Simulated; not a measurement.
# Sc6Ni2C8, a composed functional: a self-consistent calculation at fixed positions

Program: an electronic-structure code (development build), plane waves with its own PAW datasets. The cell is a known structure type with other elements put in, then strained and with its atoms displaced. It was generated, and needn't be a real material.

## Input

Lengths are in Å, energies in eV and positions fractional. Keys for the starting density, mixing and convergence are left out.

```yaml
crystal:
  lattice:
    - [-0.018061, 4.542503, -0.046305]
    - [6.440513, -2.297048, -0.071115]
    - [1.814753, 0.059178, -6.285811]
  atoms:
    - { symbol: Sc, position: [0.511654, 0.01781, 0.995641] }
    - { symbol: Sc, position: [0.511737, 0.003735, 0.504623] }
    - { symbol: Sc, position: [0.174374, 0.385615, 0.910164] }
    - { symbol: Sc, position: [0.824656, 0.630208, 0.101957] }
    - { symbol: Sc, position: [0.207758, 0.395243, 0.404741] }
    - { symbol: Sc, position: [0.825618, 0.647465, 0.603678] }
    - { symbol: Ni, position: [0.014004, 0.997355, 0.733945] }
    - { symbol: Ni, position: [0.988735, 0.989865, 0.249678] }
    - { symbol: C, position: [0.769309, 0.23653, 0.705622] }
    - { symbol: C, position: [0.549184, 0.739865, 0.324653] }
    - { symbol: C, position: [0.223867, 0.749597, 0.309103] }
    - { symbol: C, position: [0.44395, 0.246642, 0.696727] }
    - { symbol: C, position: [0.540856, 0.729537, 0.815101] }
    - { symbol: C, position: [0.759504, 0.239183, 0.184346] }
    - { symbol: C, position: [0.502288, 0.2707, 0.170143] }
    - { symbol: C, position: [0.230836, 0.732824, 0.8] }
kpoints:
  mp_grid: { grid: [4, 3, 3], shift: [0.5, 0.5, 0.0] }
magnetization:
  spin_polarized: false
scf:
  occupations: { method: fermi_dirac }
  lower_state_search: "off"
hamiltonian:
  pseudopotentials: { kind: paw }
  xc: { exchange: { slater: 0.13, rpbe: 0.87 }, correlation: pbesol }
total_charge: -2
basis:
  ecutwfc: 420
```

## Result

- Free energy: -26465.4685 eV per cell, -1654.0918 eV per atom (its zero depends on the PAW datasets)
- Energy extrapolated to zero smearing: -26465.3348 eV per cell
- Valence electrons: 136
- k-points at the start of the run: 18
- Spin: not polarised

Electrons near each atom are the smooth valence density's integral over a sphere (radii in Å: Sc 1.40, Ni 1.38, C 1.06). The spheres may overlap, only waves up to 11 Å⁻¹ are summed, and the values aren't ionic charges.

| Atom | Electrons |
|---|---|
| Sc 1 | 10.22 |
| Sc 2 | 10.12 |
| Sc 3 | 10.04 |
| Sc 4 | 9.99 |
| Sc 5 | 9.93 |
| Sc 6 | 10.10 |
| Ni 7 | 18.00 |
| Ni 8 | 17.96 |
| C 9 | 4.08 |
| C 10 | 4.11 |
| C 11 | 4.06 |
| C 12 | 4.06 |
| C 13 | 4.22 |
| C 14 | 4.54 |
| C 15 | 4.47 |
| C 16 | 4.22 |

Long-wave Fourier components of the smooth valence density, as its integral over the cell times exp(-iG·r), in electrons:

| h k l | d, Å | Re | Im |
|---|---|---|---|
| 0 0 1 | 6.258 | -0.83 | 0.87 |
| 0 1 0 | 6.152 | 24.7 | 2.55 |
| 0 1 1 | 5.212 | -1.77 | -1.88 |
| 1 -1 0 | 4.280 | 17.7 | -0.72 |
| 1 0 0 | 4.242 | 17.6 | 1.06 |
| 0 1 -1 | 3.860 | -3.03 | -3.71 |
| 1 0 1 | 3.725 | 2.14 | 1.50 |
| 1 -1 -1 | 3.675 | -4.19 | -0.52 |
| 1 -1 1 | 3.405 | -2.25 | -1.12 |
| 1 0 -1 | 3.330 | -3.37 | 1.01 |
| 0 1 2 | 3.190 | -16.4 | -7.21 |
| 0 2 1 | 3.148 | 1.53 | -2.47 |
| 0 0 2 | 3.129 | -19.3 | -3.35 |
| 0 2 0 | 3.076 | 21.3 | -1.37 |

This state isn't known to be the ground state.
